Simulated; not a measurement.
# Si2Dy2Al3, r2SCAN: a self-consistent calculation at fixed positions

Program: an electronic-structure code (development build), plane waves with its own PAW datasets. The cell matches entry 1526744 of the Crystallography Open Database, at 0.989 times its volume per atom.

## Input

Lengths are in Å, energies in eV and positions fractional. Keys for the starting density, mixing and convergence are left out.

```yaml
crystal:
  lattice:
    - [0.0, 4.012919, 0.0]
    - [5.05301, -2.006459, 0.0]
    - [1.255312, 0.0, -6.43405]
  atoms:
    - { symbol: Si, position: [0.0934, 0.1868, 0.3604] }
    - { symbol: Si, position: [0.9066, 0.8132, 0.6396] }
    - { symbol: Dy, position: [0.61948, 0.23896, 0.67799] }
    - { symbol: Dy, position: [0.38052, 0.76104, 0.32201] }
    - { symbol: Al, position: [0.0, 0.0, 0.0] }
    - { symbol: Al, position: [0.3055, 0.611, 0.8662] }
    - { symbol: Al, position: [0.6945, 0.389, 0.1338] }
kpoints:
  mp_grid: { grid: [5, 4, 3], shift: [0.0, 0.5, 0.0] }
magnetization:
  spin_polarized: false
scf:
  occupations: { method: fermi_dirac }
  lower_state_search: standard
hamiltonian:
  pseudopotentials: { kind: paw }
  xc: r2scan
basis:
  ecutwfc: 500
```

## Result

- Free energy: -24129.9832 eV per cell, -3447.1405 eV per atom (its zero depends on the PAW datasets)
- Energy extrapolated to zero smearing: -24129.6992 eV per cell
- Valence electrons: 57
- k-points at the start of the run: 30
- Spin: not polarised

Electrons near each atom are the smooth valence density's integral over a sphere (radii in Å: Si 1.40, Dy 1.40, Al 1.40). The spheres may overlap, only waves up to 11 Å⁻¹ are summed, and the values aren't ionic charges.

| Atom | Electrons |
|---|---|
| Si 1 | 3.58 |
| Si 2 | 3.58 |
| Dy 3 | 17.97 |
| Dy 4 | 17.97 |
| Al 5 | 2.08 |
| Al 6 | 2.13 |
| Al 7 | 2.13 |

Long-wave Fourier components of the smooth valence density, as its integral over the cell times exp(-iG·r), in electrons:

| h k l | d, Å | Re | Im |
|---|---|---|---|
| 0 0 1 | 6.434 | -14.4 | 0.00 |
| 0 1 0 | 4.960 | 3.36 | 0.00 |
| 0 1 1 | 4.351 | 21.5 | 0.00 |
| 1 -1 0 | 3.720 | -17.8 | 0.00 |
| 1 0 0 | 3.720 | -17.8 | 0.00 |
| 0 1 -1 | 3.608 | -24.0 | 0.00 |
| 1 -1 -1 | 3.326 | -9.28 | 0.00 |
| 1 0 1 | 3.326 | -9.29 | 0.00 |
| 0 0 2 | 3.217 | -16.3 | 0.00 |
| 1 0 -1 | 3.125 | 23.4 | 0.00 |
| 1 -1 1 | 3.125 | 23.4 | 0.00 |
| 0 1 2 | 2.971 | -18.9 | 0.00 |
| 1 1 0 | 2.552 | 14.0 | 0.00 |
| 1 -2 0 | 2.552 | 14.0 | 0.00 |

This state isn't known to be the ground state.
